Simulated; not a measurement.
# Ir4As8, PBE: a self-consistent calculation at fixed positions

Program: an electronic-structure code (development build), plane waves with its own PAW datasets. The cell is strained, with displaced atoms. It was generated, and needn't be a real material.

## Input

Lengths are in Å, energies in eV and positions fractional. Keys for the starting density, mixing and convergence are left out.

```yaml
crystal:
  lattice:
    - [6.071572, 0.002069, 0.019297]
    - [0.002075, 6.108691, 0.001399]
    - [-2.414509, 0.000476, 5.66946]
  atoms:
    - { symbol: Ir, position: [0.284338, 0.011518, 0.285403] }
    - { symbol: Ir, position: [0.738464, 0.496019, 0.23131] }
    - { symbol: Ir, position: [0.702638, 0.994984, 0.715267] }
    - { symbol: Ir, position: [0.252347, 0.504935, 0.771926] }
    - { symbol: As, position: [0.321773, 0.367065, 0.169051] }
    - { symbol: As, position: [0.647983, 0.874508, 0.316032] }
    - { symbol: As, position: [0.690318, 0.635729, 0.857733] }
    - { symbol: As, position: [0.315937, 0.127594, 0.674363] }
    - { symbol: As, position: [0.166037, 0.627077, 0.362172] }
    - { symbol: As, position: [0.854918, 0.133837, 0.140652] }
    - { symbol: As, position: [0.842017, 0.371934, 0.637178] }
    - { symbol: As, position: [0.147871, 0.832339, 0.867936] }
kpoints:
  mp_grid: { grid: [3, 3, 3], shift: [0.0, 0.0, 0.0] }
magnetization:
  spin_polarized: false
scf:
  occupations: { method: fermi_dirac }
  lower_state_search: "off"
hamiltonian:
  pseudopotentials: { kind: paw }
  xc: pbe
basis:
  ecutwfc: 420
```

## Result

- Free energy: -86594.2713 eV per cell, -7216.1893 eV per atom (its zero depends on the PAW datasets)
- Energy extrapolated to zero smearing: -86594.2571 eV per cell
- Valence electrons: 188
- k-points at the start of the run: 14
- Spin: not polarised

Electrons near each atom are the smooth valence density's integral over a sphere (radii in Å: Ir 1.40, As 1.40). The spheres may overlap, only waves up to 11 Å⁻¹ are summed, and the values aren't ionic charges.

| Atom | Electrons |
|---|---|
| Ir 1 | 16.38 |
| Ir 2 | 16.29 |
| Ir 3 | 16.22 |
| Ir 4 | 16.39 |
| As 5 | 14.47 |
| As 6 | 14.47 |
| As 7 | 14.39 |
| As 8 | 14.37 |
| As 9 | 14.28 |
| As 10 | 14.25 |
| As 11 | 14.30 |
| As 12 | 14.35 |

Long-wave Fourier components of the smooth valence density, as its integral over the cell times exp(-iG·r), in electrons:

| h k l | d, Å | Re | Im |
|---|---|---|---|
| 0 1 0 | 6.109 | -2.14 | 1.10 |
| 0 0 1 | 5.677 | 0.77 | -2.07 |
| 1 0 0 | 5.594 | -2.59 | -1.88 |
| 1 0 -1 | 5.097 | 1.94 | -0.76 |
| 0 1 1 | 4.160 | -7.79 | 2.26 |
| 0 1 -1 | 4.158 | -2.06 | 4.43 |
| 1 1 0 | 4.127 | -9.18 | 0.08 |
| 1 -1 0 | 4.124 | -6.05 | 1.24 |
| 1 1 -1 | 3.914 | 25.3 | 3.36 |
| 1 -1 -1 | 3.913 | 22.3 | 2.44 |
| 1 0 1 | 3.381 | 2.58 | 5.01 |
| 1 0 -2 | 3.056 | -4.23 | 3.06 |
| 0 2 0 | 3.054 | 30.7 | -2.28 |
| 2 0 -1 | 3.017 | -5.49 | 1.99 |

This state isn't known to be the ground state.
